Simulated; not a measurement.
# Cu3VSe4, PBE +U with spin-orbit coupling: a self-consistent calculation at fixed positions

Program: an electronic-structure code (development build), plane waves with its own PAW datasets. The cell is strained, with displaced atoms. It was generated, and needn't be a real material.

## Input

Lengths are in Å, energies in eV and positions fractional. Keys for the starting density, mixing and convergence are left out.

```yaml
crystal:
  lattice:
    - [5.477922, 0.001482, 0.017262]
    - [0.001482, 5.503751, 0.028645]
    - [0.017262, 0.028645, 5.530182]
  atoms:
    - { symbol: Cu, position: [0.001933, 0.500702, 0.492647], spin: 1, spin_axis: [0.00312, 0.00518, 0.99998] }
    - { symbol: Cu, position: [0.495708, 0.982833, 0.522586], spin: 1, spin_axis: [0.00312, 0.00518, 0.99998] }
    - { symbol: Cu, position: [0.503379, 0.501996, 0.9948], spin: 1, spin_axis: [0.00312, 0.00518, 0.99998] }
    - { symbol: V, position: [0.499216, 0.504508, 0.485823], spin: 2, spin_axis: [0.00312, 0.00518, 0.99998] }
    - { symbol: Se, position: [0.23797, 0.248978, 0.263461] }
    - { symbol: Se, position: [0.244881, 0.732922, 0.764332] }
    - { symbol: Se, position: [0.741182, 0.750222, 0.248891] }
    - { symbol: Se, position: [0.756282, 0.257879, 0.739671] }
kpoints:
  mp_grid: { grid: [4, 3, 3], shift: [0.0, 0.0, 0.5] }
magnetization:
  noncollinear: true
  spin_orbit: true
scf:
  occupations: { method: fermi_dirac, width: 0.0875 }
hamiltonian:
  pseudopotentials: { kind: paw_fr }
  xc: pbe
  hubbard:
    projectors: all-electron-ortho-atomic
    sites:
      - { species: Cu, l: d, u_eff: 5.82 }
      - { species: V, l: d, u_eff: 3.01 }
basis:
  ecutwfc: 420
```

## Result

- Free energy: -44664.2243 eV per cell, -5583.0280 eV per atom (its zero depends on the PAW datasets)
- Energy extrapolated to zero smearing: -44664.2241 eV per cell
- Valence electrons: 134
- k-points at the start of the run: 36
- Spin: spinor wavefunctions
- Total spin moment of the cell: about (0.0, 0.0, 0.0) μB

Electrons near each atom are the smooth valence density's integral over a sphere (radii in Å: Cu 1.40, V 1.40, Se 1.40). The spheres may overlap, only waves up to 11 Å⁻¹ are summed, and the values aren't ionic charges. The spin moments are the program's own, under a smooth weight round each atom that overlaps its neighbours', so an atom can show some of a neighbour's spin and they needn't add up to the total.

| Atom | Electrons | Spin moment (x, y, z), μB |
|---|---|---|
| Cu 1 | 18.98 | 0.00, 0.00, 0.00 |
| Cu 2 | 18.81 | 0.00, 0.00, 0.00 |
| Cu 3 | 18.88 | 0.00, 0.00, 0.00 |
| V 4 | 12.45 | 0.00, 0.00, 0.02 |
| Se 5 | 15.16 | 0.00, 0.00, 0.00 |
| Se 6 | 15.20 | 0.00, 0.00, 0.00 |
| Se 7 | 15.21 | 0.00, 0.00, 0.00 |
| Se 8 | 15.17 | 0.00, 0.00, 0.00 |

Eigenvalues of the Hubbard occupation matrices (spin and orbital together):

- Cu 1 3d: 0.97 0.97 0.97 0.97 0.99 0.99 0.99 0.99 0.99 0.99
- Cu 2 3d: 0.97 0.97 0.98 0.98 0.99 0.99 0.99 0.99 0.99 0.99
- Cu 3 3d: 0.97 0.97 0.97 0.97 0.98 0.98 0.99 0.99 0.99 0.99
- V 4 3d: 0.29 0.29 0.30 0.31 0.41 0.41 0.46 0.47 0.47 0.47

Long-wave Fourier components of the smooth valence density, as its integral over the cell times exp(-iG·r), in electrons:

| h k l | d, Å | Re | Im |
|---|---|---|---|
| 0 0 1 | 5.530 | -29.0 | 1.22 |
| 0 1 0 | 5.503 | -30.7 | 2.41 |
| 1 0 0 | 5.478 | -27.1 | -0.37 |
| 0 1 1 | 3.921 | -6.39 | 2.52 |
| 1 0 1 | 3.904 | -6.59 | -1.81 |
| 1 1 0 | 3.883 | -6.39 | -3.75 |
| 1 -1 0 | 3.881 | -6.37 | 4.00 |
| 0 1 -1 | 3.881 | -6.19 | -0.11 |
| 1 0 -1 | 3.880 | -6.74 | 2.24 |
| 1 1 1 | 3.196 | 35.4 | 44.9 |
| 1 -1 -1 | 3.181 | 34.4 | 44.8 |
| 1 -1 1 | 3.173 | 35.5 | -48.2 |
| 1 1 -1 | 3.161 | 38.9 | -41.2 |
| 0 0 2 | 2.765 | 8.37 | 1.76 |

This state isn't known to be the ground state.
